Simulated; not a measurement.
# WFeBa2O6, PBE: a self-consistent calculation at fixed positions

Program: an electronic-structure code (development build), plane waves with its own PAW datasets. The cell is disordered. It was generated, and needn't be a real material.

## Input

Lengths are in Å, energies in eV and positions fractional. Keys for the starting density, mixing and convergence are left out.

```yaml
crystal:
  lattice:
    - [5.321026, 0.400238, -0.326462]
    - [-0.625924, 5.22189, -0.492049]
    - [-0.9696, -0.56251, 4.936831]
  atoms:
    - { symbol: W, position: [0.637989, 0.8684, 0.742986] }
    - { symbol: Fe, position: [0.488361, 0.626741, 0.233606] }
    - { symbol: Ba, position: [0.203352, 0.084773, 0.963348] }
    - { symbol: Ba, position: [0.808749, 0.211478, 0.37649] }
    - { symbol: O, position: [0.104642, 0.505968, 0.220688] }
    - { symbol: O, position: [0.965658, 0.622451, 0.944968] }
    - { symbol: O, position: [0.329357, 0.539536, 0.552492] }
    - { symbol: O, position: [0.954559, 0.665825, 0.628501] }
    - { symbol: O, position: [0.526034, 0.50312, 0.84732] }
    - { symbol: O, position: [0.807535, 0.336657, 0.879158] }
kpoints:
  mp_grid: { grid: [4, 4, 4], shift: [0.5, 0.0, 0.0] }
magnetization:
  spin_polarized: false
scf:
  occupations: { method: fermi_dirac }
  lower_state_search: "off"
hamiltonian:
  pseudopotentials: { kind: paw }
  xc: pbe
basis:
  ecutwfc: 420
```

## Result

- Free energy: -30149.0217 eV per cell, -3014.9022 eV per atom (its zero depends on the PAW datasets)
- Energy extrapolated to zero smearing: -30148.8816 eV per cell
- Valence electrons: 86
- k-points at the start of the run: 32
- Spin: not polarised

Electrons near each atom are the smooth valence density's integral over a sphere (radii in Å: W 1.40, Fe 1.40, Ba 1.40, O 0.95). The spheres may overlap, only waves up to 11 Å⁻¹ are summed, and the values aren't ionic charges.

| Atom | Electrons |
|---|---|
| W 1 | 12.37 |
| Fe 2 | 15.76 |
| Ba 3 | 7.62 |
| Ba 4 | 7.59 |
| O 5 | 5.60 |
| O 6 | 5.60 |
| O 7 | 5.53 |
| O 8 | 5.57 |
| O 9 | 5.58 |
| O 10 | 5.60 |

Long-wave Fourier components of the smooth valence density, as its integral over the cell times exp(-iG·r), in electrons:

| h k l | d, Å | Re | Im |
|---|---|---|---|
| 0 1 0 | 5.177 | -20.4 | 13.7 |
| 1 0 0 | 5.144 | -8.06 | 7.81 |
| 0 0 1 | 4.797 | 6.70 | 3.86 |
| 1 0 -1 | 4.104 | 12.3 | -5.08 |
| 0 1 -1 | 3.920 | 1.75 | -12.4 |
| 1 -1 0 | 3.822 | 2.07 | 15.6 |
| 1 1 0 | 3.497 | 3.83 | -4.92 |
| 1 1 -1 | 3.377 | 3.21 | 3.64 |
| 0 1 1 | 3.220 | -1.70 | 6.40 |
| 1 0 1 | 3.114 | -8.10 | 4.39 |
| 1 -1 -1 | 3.076 | -8.45 | -7.17 |
| 1 -1 1 | 2.910 | 11.0 | -8.70 |
| 0 2 0 | 2.589 | 5.53 | -13.4 |
| 2 0 -1 | 2.574 | 2.19 | 2.98 |

This state isn't known to be the ground state.
